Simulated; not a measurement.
# La2SO6, r2SCAN: a self-consistent calculation at fixed positions

Program: an electronic-structure code (development build), plane waves with its own PAW datasets. The cell is a known structure type with other elements put in, at an estimated volume. It was generated, and needn't be a real material. It carries a charge of -2 e.

## Input

Lengths are in Å, energies in eV and positions fractional. Keys for the starting density, mixing and convergence are left out.

```yaml
crystal:
  lattice:
    - [0.0, 4.277949, 0.0]
    - [4.173212, 0.0, 0.0]
    - [2.086606, 2.138975, -6.760835]
  atoms:
    - { symbol: La, position: [0.66854, 0.16854, 0.66292] }
    - { symbol: La, position: [0.33146, 0.83146, 0.33708] }
    - { symbol: S, position: [0.0, 0.5, 0.0] }
    - { symbol: O, position: [0.269, 0.3791, 0.8868] }
    - { symbol: O, position: [0.8442, 0.7341, 0.8868] }
    - { symbol: O, position: [0.731, 0.2659, 0.1132] }
    - { symbol: O, position: [0.1558, 0.6209, 0.1132] }
    - { symbol: O, position: [0.2421, 0.2421, 0.5158] }
    - { symbol: O, position: [0.7579, 0.7579, 0.4842] }
kpoints:
  mp_grid: { grid: [5, 5, 3], shift: [0.5, 0.5, 0.5] }
magnetization:
  spin_polarized: false
scf:
  occupations: { method: fermi_dirac }
  lower_state_search: "off"
hamiltonian:
  pseudopotentials: { kind: paw }
  xc: r2scan
total_charge: -2
basis:
  ecutwfc: 500
```

## Result

- Free energy: -16827.2016 eV per cell, -1869.6891 eV per atom (its zero depends on the PAW datasets)
- Energy extrapolated to zero smearing: -16827.1105 eV per cell
- Valence electrons: 66
- k-points at the start of the run: 38
- Spin: not polarised

Electrons near each atom are the smooth valence density's integral over a sphere (radii in Å: La 1.40, S 1.32, O 0.95). The spheres may overlap, only waves up to 11 Å⁻¹ are summed, and the values aren't ionic charges.

| Atom | Electrons |
|---|---|
| La 1 | 8.60 |
| La 2 | 8.60 |
| S 3 | 12.05 |
| O 4 | 6.19 |
| O 5 | 6.19 |
| O 6 | 6.19 |
| O 7 | 6.19 |
| O 8 | 5.80 |
| O 9 | 5.80 |

Long-wave Fourier components of the smooth valence density, as the integral over the cell of the density times exp(-iG·r), in electrons:

| h k l | d, Å | Re | Im |
|---|---|---|---|
| 0 0 1 | 6.761 | 1.40 | 0.00 |
| 1 0 0 | 4.079 | 2.47 | 0.00 |
| 1 0 1 | 4.079 | 2.47 | 0.00 |
| 0 1 0 | 3.988 | -5.39 | 0.00 |
| 0 1 1 | 3.988 | -5.39 | 0.00 |
| 0 0 2 | 3.380 | 10.7 | 0.00 |
| 1 0 2 | 3.103 | 11.7 | 0.00 |
| 1 0 -1 | 3.103 | 11.7 | 0.00 |
| 0 1 2 | 3.062 | -16.1 | 0.00 |
| 0 1 -1 | 3.062 | -16.1 | 0.00 |
| 1 1 1 | 2.987 | -3.15 | 0.00 |
| 1 -1 0 | 2.987 | -3.16 | 0.00 |
| 1 1 0 | 2.732 | -8.16 | 9.69 |
| 1 -1 -1 | 2.732 | -8.16 | -9.69 |

This state isn't known to be the ground state.
